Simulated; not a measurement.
# Ba4Cr2N6, r2SCAN: a self-consistent calculation at fixed positions

Program: an electronic-structure code (development build), plane waves with its own PAW datasets. The cell is a known structure type with other elements put in, at an estimated volume. It was generated, and needn't be a real material.

## Input

Lengths are in Å, energies in eV and positions fractional. Keys for the starting density, mixing and convergence are left out.

```yaml
crystal:
  lattice:
    - [5.890005, 0.0, 0.0]
    - [2.646233, 5.53204, 0.0]
    - [2.566962, 1.030841, 6.27641]
  atoms:
    - { symbol: Ba, position: [0.34312, 0.05436, 0.80488] }
    - { symbol: Ba, position: [0.65688, 0.94564, 0.19512] }
    - { symbol: Ba, position: [0.08398, 0.68416, 0.67076] }
    - { symbol: Ba, position: [0.91602, 0.31584, 0.32924] }
    - { symbol: Cr, position: [0.35986, 0.55818, 0.18368] }
    - { symbol: Cr, position: [0.64014, 0.44182, 0.81632] }
    - { symbol: "N", position: [0.129, 0.8568, 0.2391] }
    - { symbol: "N", position: [0.871, 0.1432, 0.7609] }
    - { symbol: "N", position: [0.309, 0.4133, 0.9924] }
    - { symbol: "N", position: [0.691, 0.5867, 0.0076] }
    - { symbol: "N", position: [0.3997, 0.3369, 0.4122] }
    - { symbol: "N", position: [0.6003, 0.6631, 0.5878] }
kpoints:
  mp_grid: { grid: [4, 4, 3], shift: [0.0, 0.0, 0.5] }
magnetization:
  spin_polarized: false
scf:
  occupations: { method: fermi_dirac, width: 0.0994 }
  lower_state_search: "off"
hamiltonian:
  pseudopotentials: { kind: paw }
  xc: r2scan
basis:
  ecutwfc: 500
```

## Result

- Free energy: -32943.7733 eV per cell, -2745.3144 eV per atom (its zero depends on the PAW datasets)
- Energy extrapolated to zero smearing: -32943.7695 eV per cell
- Valence electrons: 98
- k-points at the start of the run: 26
- Spin: not polarised

Electrons near each atom are the smooth valence density's integral over a sphere (radii in Å: Ba 1.40, Cr 1.40, N 1.02). The spheres may overlap, only waves up to 11 Å⁻¹ are summed, and the values aren't ionic charges.

| Atom | Electrons |
|---|---|
| Ba 1 | 7.45 |
| Ba 2 | 7.45 |
| Ba 3 | 7.48 |
| Ba 4 | 7.48 |
| Cr 5 | 14.88 |
| Cr 6 | 14.88 |
| N 7 | 4.84 |
| N 8 | 4.84 |
| N 9 | 4.87 |
| N 10 | 4.87 |
| N 11 | 4.87 |
| N 12 | 4.87 |

Long-wave Fourier components of the smooth valence density, as its integral over the cell times exp(-iG·r), in electrons:

| h k l | d, Å | Re | Im |
|---|---|---|---|
| 0 0 1 | 6.276 | 10.0 | 0.00 |
| 0 1 0 | 5.459 | -22.1 | 0.00 |
| 1 0 0 | 5.092 | -15.3 | 0.00 |
| 1 1 1 | 4.760 | 15.4 | 0.00 |
| 1 0 1 | 4.659 | -19.9 | 0.00 |
| 1 1 0 | 4.658 | 18.2 | 0.00 |
| 0 1 1 | 4.495 | -0.94 | 0.00 |
| 0 1 -1 | 3.824 | -10.9 | 0.00 |
| 1 0 -1 | 3.496 | 3.67 | 0.00 |
| 1 1 2 | 3.280 | -6.53 | 0.00 |
| 1 -1 0 | 3.192 | 9.71 | 0.00 |
| 1 1 -1 | 3.181 | -6.49 | 0.00 |
| 0 0 2 | 3.138 | -19.4 | 0.00 |
| 1 0 2 | 3.096 | -8.68 | 0.00 |

This state isn't known to be the ground state.
